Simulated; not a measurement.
# PtCdN6C6, PBE: a self-consistent calculation at fixed positions

Program: an electronic-structure code (development build), plane waves with its own PAW datasets. The cell is strained, with displaced atoms. It was generated, and needn't be a real material.

## Input

Lengths are in Å, energies in eV and positions fractional. Keys for the starting density, mixing and convergence are left out.

```yaml
crystal:
  lattice:
    - [0.00663418, 5.55601039, 5.55717941]
    - [5.56345611, 0.00638787, 5.55742572]
    - [5.56382233, 5.55662292, 0.00602164]
  atoms:
    - { symbol: Pt, position: [0.00974783, 0.98927563, 0.99424287] }
    - { symbol: Cd, position: [0.49427953, 0.50170391, 0.50602177] }
    - { symbol: "N", position: [0.29070158, 0.27918393, 0.70834541] }
    - { symbol: "N", position: [0.71405335, 0.72174557, 0.27562656] }
    - { symbol: "N", position: [0.71306123, 0.2860533, 0.28671562] }
    - { symbol: "N", position: [0.28067515, 0.71488811, 0.71716536] }
    - { symbol: "N", position: [0.29192636, 0.7104485, 0.28272742] }
    - { symbol: "N", position: [0.71724596, 0.28634986, 0.70455862] }
    - { symbol: C, position: [0.1898202, 0.18013226, 0.81379668] }
    - { symbol: C, position: [0.82996032, 0.81080647, 0.1838332] }
    - { symbol: C, position: [0.81272655, 0.19162567, 0.18377538] }
    - { symbol: C, position: [0.18958782, 0.81546498, 0.81404443] }
    - { symbol: C, position: [0.1867272, 0.81026222, 0.18859201] }
    - { symbol: C, position: [0.81879156, 0.18054599, 0.81790292] }
kpoints:
  mp_grid: { grid: [3, 3, 3], shift: [0.5, 0.0, 0.0] }
magnetization:
  spin_polarized: false
scf:
  occupations: { method: gaussian, width: 0.2603 }
  lower_state_search: "off"
hamiltonian:
  pseudopotentials: { kind: paw }
  xc: pbe
basis:
  ecutwfc: 420
```

## Result

- Free energy: -24581.2286 eV per cell, -1755.8020 eV per atom (its zero depends on the PAW datasets)
- Energy extrapolated to zero smearing: -24581.2286 eV per cell
- Valence electrons: 92
- k-points at the start of the run: 14
- Spin: not polarised

Electrons near each atom are the smooth valence density's integral over a sphere (radii in Å: Pt 1.40, Cd 1.40, N 1.02, C 1.06). The spheres may overlap, only waves up to 11 Å⁻¹ are summed, and the values aren't ionic charges.

| Atom | Electrons |
|---|---|
| Pt 1 | 17.63 |
| Cd 2 | 18.53 |
| N 3 | 5.42 |
| N 4 | 5.32 |
| N 5 | 5.45 |
| N 6 | 5.46 |
| N 7 | 5.43 |
| N 8 | 5.21 |
| C 9 | 4.84 |
| C 10 | 4.75 |
| C 11 | 4.83 |
| C 12 | 4.96 |
| C 13 | 4.85 |
| C 14 | 4.51 |

Long-wave Fourier components of the smooth valence density, as its integral over the cell times exp(-iG·r), in electrons:

| h k l | d, Å | Re | Im |
|---|---|---|---|
| 1 1 1 | 6.423 | 0.09 | 0.59 |
| 0 0 1 | 6.413 | -0.11 | 1.04 |
| 0 1 0 | 6.413 | 0.05 | 1.33 |
| 1 0 0 | 6.412 | -0.14 | -1.79 |
| 0 1 1 | 5.560 | 50.8 | 2.11 |
| 1 1 0 | 5.554 | 51.1 | 0.68 |
| 1 0 1 | 5.553 | 51.2 | -0.30 |
| 1 2 1 | 3.932 | 19.8 | 1.37 |
| 1 1 2 | 3.932 | 20.2 | 0.60 |
| 2 1 1 | 3.929 | 20.5 | 0.48 |
| 1 0 -1 | 3.927 | 19.9 | -0.12 |
| 1 -1 0 | 3.927 | 19.8 | -1.33 |
| 0 1 -1 | 3.925 | 20.0 | 1.09 |
| 1 2 2 | 3.355 | -1.73 | 2.45 |

This state isn't known to be the ground state.
